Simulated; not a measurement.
# Se6Ga4, r2SCAN: a self-consistent calculation at fixed positions

Program: an electronic-structure code (development build), plane waves with its own PAW datasets. The cell matches entry 2020137 of the Crystallography Open Database, at 0.985 times its volume per atom.

## Input

Lengths are in Å, energies in eV and positions fractional. Keys for the starting density, mixing and convergence are left out.

```yaml
crystal:
  lattice:
    - [-3.31312864, 0.0, 5.79548779]
    - [2.06081576, -6.29764069, 0.0]
    - [3.31312864, 0.0, 5.79548779]
  atoms:
    - { symbol: Se, position: [0.8983, 0.8927, 0.6161] }
    - { symbol: Se, position: [0.3839, 0.3927, 0.1017] }
    - { symbol: Se, position: [0.586, 0.8884, 0.2504] }
    - { symbol: Se, position: [0.7496, 0.3884, 0.414] }
    - { symbol: Ga, position: [0.2733, 0.0033, 0.2131] }
    - { symbol: Ga, position: [0.7869, 0.5033, 0.7267] }
    - { symbol: Ga, position: [0.5798, 0.0, 0.5798] }
    - { symbol: Ga, position: [0.4202, 0.5, 0.4202] }
    - { symbol: Se, position: [0.2105, 0.8632, 0.9481] }
    - { symbol: Se, position: [0.0519, 0.3632, 0.7895] }
kpoints:
  mp_grid: { grid: [3, 3, 3], shift: [0.0, 0.5, 0.0] }
magnetization:
  spin_polarized: false
scf:
  occupations: { method: methfessel_paxton, width: 0.1759 }
  lower_state_search: "off"
hamiltonian:
  pseudopotentials: { kind: paw }
  xc: r2scan
basis:
  ecutwfc: 500
```

## Result

- Free energy: -48036.7937 eV per cell, -4803.6794 eV per atom (its zero depends on the PAW datasets)
- Energy extrapolated to zero smearing: -48036.7937 eV per cell
- Valence electrons: 148
- k-points at the start of the run: 10
- Spin: not polarised

Electrons near each atom are the smooth valence density's integral over a sphere (radii in Å: Se 1.40, Ga 1.40). The spheres may overlap, only waves up to 11 Å⁻¹ are summed, and the values aren't ionic charges.

| Atom | Electrons |
|---|---|
| Se 1 | 15.14 |
| Se 2 | 15.14 |
| Se 3 | 15.14 |
| Se 4 | 15.14 |
| Ga 5 | 12.21 |
| Ga 6 | 12.21 |
| Ga 7 | 12.19 |
| Ga 8 | 12.19 |
| Se 9 | 15.12 |
| Se 10 | 15.12 |

Long-wave Fourier components of the smooth valence density, as its integral over the cell times exp(-iG·r), in electrons:

| h k l | d, Å | Re | Im |
|---|---|---|---|
| 1 0 1 | 5.795 | -8.56 | 0.00 |
| 0 0 1 | 5.534 | -13.3 | -1.84 |
| 1 0 0 | 5.534 | -13.3 | 1.84 |
| 0 1 1 | 4.869 | 2.62 | -6.79 |
| 1 -1 0 | 4.869 | -2.62 | -6.79 |
| 1 1 1 | 4.264 | 0.77 | -14.9 |
| 1 -1 1 | 4.264 | -0.77 | -14.9 |
| 0 1 -1 | 3.687 | 2.72 | 8.96 |
| 1 1 0 | 3.687 | -2.72 | -8.96 |
| 1 0 2 | 3.293 | -4.74 | -2.21 |
| 2 0 1 | 3.293 | -4.74 | 2.21 |
| 1 0 -1 | 3.149 | 18.0 | -70.8 |
| 0 2 0 | 3.149 | 42.5 | 65.6 |
| 1 1 2 | 3.135 | 63.4 | 43.0 |

This state isn't known to be the ground state.
